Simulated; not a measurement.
# Se12C4, PBE: a self-consistent calculation at fixed positions

Program: an electronic-structure code (development build), plane waves with its own PAW datasets. The cell is a known structure type with other elements put in, then strained and with its atoms displaced. It was generated, and needn't be a real material.

## Input

Lengths are in Å, energies in eV and positions fractional. Keys for the starting density, mixing and convergence are left out.

```yaml
crystal:
  lattice:
    - [8.187583, -0.120666, -0.079163]
    - [-0.0766, 5.065145, 0.010099]
    - [-3.181564, 0.064229, 9.430572]
  atoms:
    - { symbol: Se, position: [0.330354, 0.256895, 0.207257] }
    - { symbol: Se, position: [0.668238, 0.753714, 0.286594] }
    - { symbol: Se, position: [0.668239, 0.73988, 0.786878] }
    - { symbol: Se, position: [0.335499, 0.242278, 0.715887] }
    - { symbol: Se, position: [0.330508, 0.743452, 0.958477] }
    - { symbol: Se, position: [0.674626, 0.251137, 0.556793] }
    - { symbol: Se, position: [0.673421, 0.255483, 0.052811] }
    - { symbol: Se, position: [0.332673, 0.75091, 0.453669] }
    - { symbol: Se, position: [0.999096, 0.235521, 0.884517] }
    - { symbol: Se, position: [0.992572, 0.731526, 0.616868] }
    - { symbol: Se, position: [0.996275, 0.773868, 0.120027] }
    - { symbol: Se, position: [0.001033, 0.263327, 0.379391] }
    - { symbol: C, position: [0.202792, 0.005248, 0.050929] }
    - { symbol: C, position: [0.797581, 0.499098, 0.453883] }
    - { symbol: C, position: [0.805211, 0.007919, 0.953686] }
    - { symbol: C, position: [0.197989, 0.498049, 0.547781] }
kpoints:
  mp_grid: { grid: [3, 4, 2], shift: [0.0, 0.0, 0.0] }
magnetization:
  spin_polarized: false
scf:
  occupations: { method: fermi_dirac }
  lower_state_search: "off"
hamiltonian:
  pseudopotentials: { kind: paw }
  xc: pbe
basis:
  ecutwfc: 420
```

## Result

- Free energy: -66616.8050 eV per cell, -4163.5503 eV per atom (its zero depends on the PAW datasets)
- Energy extrapolated to zero smearing: -66616.5554 eV per cell
- Valence electrons: 208
- k-points at the start of the run: 14
- Spin: not polarised

Electrons near each atom are the smooth valence density's integral over a sphere (radii in Å: Se 1.40, C 1.06). The spheres may overlap, only waves up to 11 Å⁻¹ are summed, and the values aren't ionic charges.

| Atom | Electrons |
|---|---|
| Se 1 | 14.78 |
| Se 2 | 14.71 |
| Se 3 | 14.67 |
| Se 4 | 14.69 |
| Se 5 | 14.69 |
| Se 6 | 14.74 |
| Se 7 | 14.68 |
| Se 8 | 14.73 |
| Se 9 | 14.71 |
| Se 10 | 14.68 |
| Se 11 | 14.68 |
| Se 12 | 14.65 |
| C 13 | 3.47 |
| C 14 | 3.45 |
| C 15 | 3.44 |
| C 16 | 3.41 |

Long-wave Fourier components of the smooth valence density, as its integral over the cell times exp(-iG·r), in electrons:

| h k l | d, Å | Re | Im |
|---|---|---|---|
| 0 0 1 | 9.399 | 1.18 | -0.54 |
| 1 0 0 | 7.731 | 6.24 | 1.61 |
| 1 0 -1 | 7.254 | 0.97 | -0.15 |
| 1 0 1 | 5.192 | -1.19 | -1.78 |
| 0 1 0 | 5.063 | -0.98 | -0.46 |
| 1 0 -2 | 4.772 | 10.2 | -2.86 |
| 0 0 2 | 4.700 | 10.5 | -3.68 |
| 0 1 1 | 4.464 | 14.9 | -2.27 |
| 0 1 -1 | 4.451 | 13.4 | -0.44 |
| 1 -1 0 | 4.289 | 1.55 | 0.21 |
| 1 -1 -1 | 4.208 | 8.81 | 1.23 |
| 1 1 0 | 4.184 | 0.92 | -1.54 |
| 1 1 -1 | 4.098 | 10.4 | 1.04 |
| 2 0 -1 | 4.077 | 0.08 | 0.21 |

This state isn't known to be the ground state.
